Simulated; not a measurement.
# Cu2Sb2S4, a composed functional: a self-consistent calculation at fixed positions

Program: an electronic-structure code (development build), plane waves with its own PAW datasets. The cell is a known structure type with other elements put in, at an estimated volume. It was generated, and needn't be a real material.

## Input

Lengths are in Å, energies in eV and positions fractional. Keys for the starting density, mixing and convergence are left out.

```yaml
crystal:
  lattice:
    - [0.0, 5.589475, 0.0]
    - [5.589475, 0.0, 0.0]
    - [2.794738, 2.794738, -5.474224]
  atoms:
    - { symbol: Cu, position: [0.0, 0.0, 0.0] }
    - { symbol: Cu, position: [0.75, 0.25, 0.5] }
    - { symbol: Sb, position: [0.5, 0.5, 0.0] }
    - { symbol: Sb, position: [0.25, 0.75, 0.5] }
    - { symbol: S, position: [0.375, 0.37885, 0.75] }
    - { symbol: S, position: [0.62115, 0.125, 0.25] }
    - { symbol: S, position: [0.875, 0.87115, 0.75] }
    - { symbol: S, position: [0.12885, 0.625, 0.25] }
kpoints:
  mp_grid: { grid: [2, 2, 2], shift: [0, 0, 0] }
magnetization:
  spin_polarized: false
scf:
  occupations: { method: methfessel_paxton, width: 0.0332 }
hamiltonian:
  pseudopotentials: { kind: paw }
  xc:
    exchange: pbe
    correlation: pbe
    exx: { coeff: 0.271, omega: 0.166 }
basis:
  ecutwfc: 420
```

## Result

The hybrid ran on the mesh above. Its free energy and density were then corrected to a 4×4×4 mesh, by adding the change that a PBE run showed between the two meshes.

- Free energy: -29834.6772 eV per cell, -3729.3347 eV per atom (its zero depends on the PAW datasets)
- Valence electrons: 92
- k-points at the start of the run: 4
- Spin: not polarised

Electrons near each atom are the smooth valence density's integral over a sphere (radii in Å: Cu 1.40, Sb 1.40, S 1.32). The spheres may overlap, only waves up to 11 Å⁻¹ are summed, and the values aren't ionic charges.

| Atom | Electrons |
|---|---|
| Cu 1 | 18.44 |
| Cu 2 | 18.44 |
| Sb 3 | 13.29 |
| Sb 4 | 13.29 |
| S 5 | 5.56 |
| S 6 | 5.56 |
| S 7 | 5.56 |
| S 8 | 5.56 |

Long-wave Fourier components of the smooth valence density, as the integral over the cell of the density times exp(-iG·r), in electrons:

| h k l | d, Å | Re | Im |
|---|---|---|---|
| 0 1 0 | 4.978 | 5.05 | -5.05 |
| 0 1 1 | 4.978 | 5.05 | 5.05 |
| 1 0 0 | 4.978 | 5.05 | 5.05 |
| 1 0 1 | 4.978 | 5.05 | -5.05 |
| 1 1 2 | 3.204 | 48.6 | -11.8 |
| 1 -1 1 | 3.204 | 48.6 | 11.8 |
| 1 -1 -1 | 3.204 | 48.6 | -11.8 |
| 1 1 0 | 3.204 | 48.6 | 11.8 |
| 0 1 2 | 3.056 | 5.92 | -5.92 |
| 0 1 -1 | 3.056 | 5.92 | 5.92 |
| 1 0 2 | 3.056 | 5.92 | 5.92 |
| 1 0 -1 | 3.056 | 5.92 | -5.92 |
| 0 2 1 | 2.795 | 35.8 | 0.00 |
| 2 0 1 | 2.795 | 35.8 | 0.00 |

This state isn't known to be the ground state.
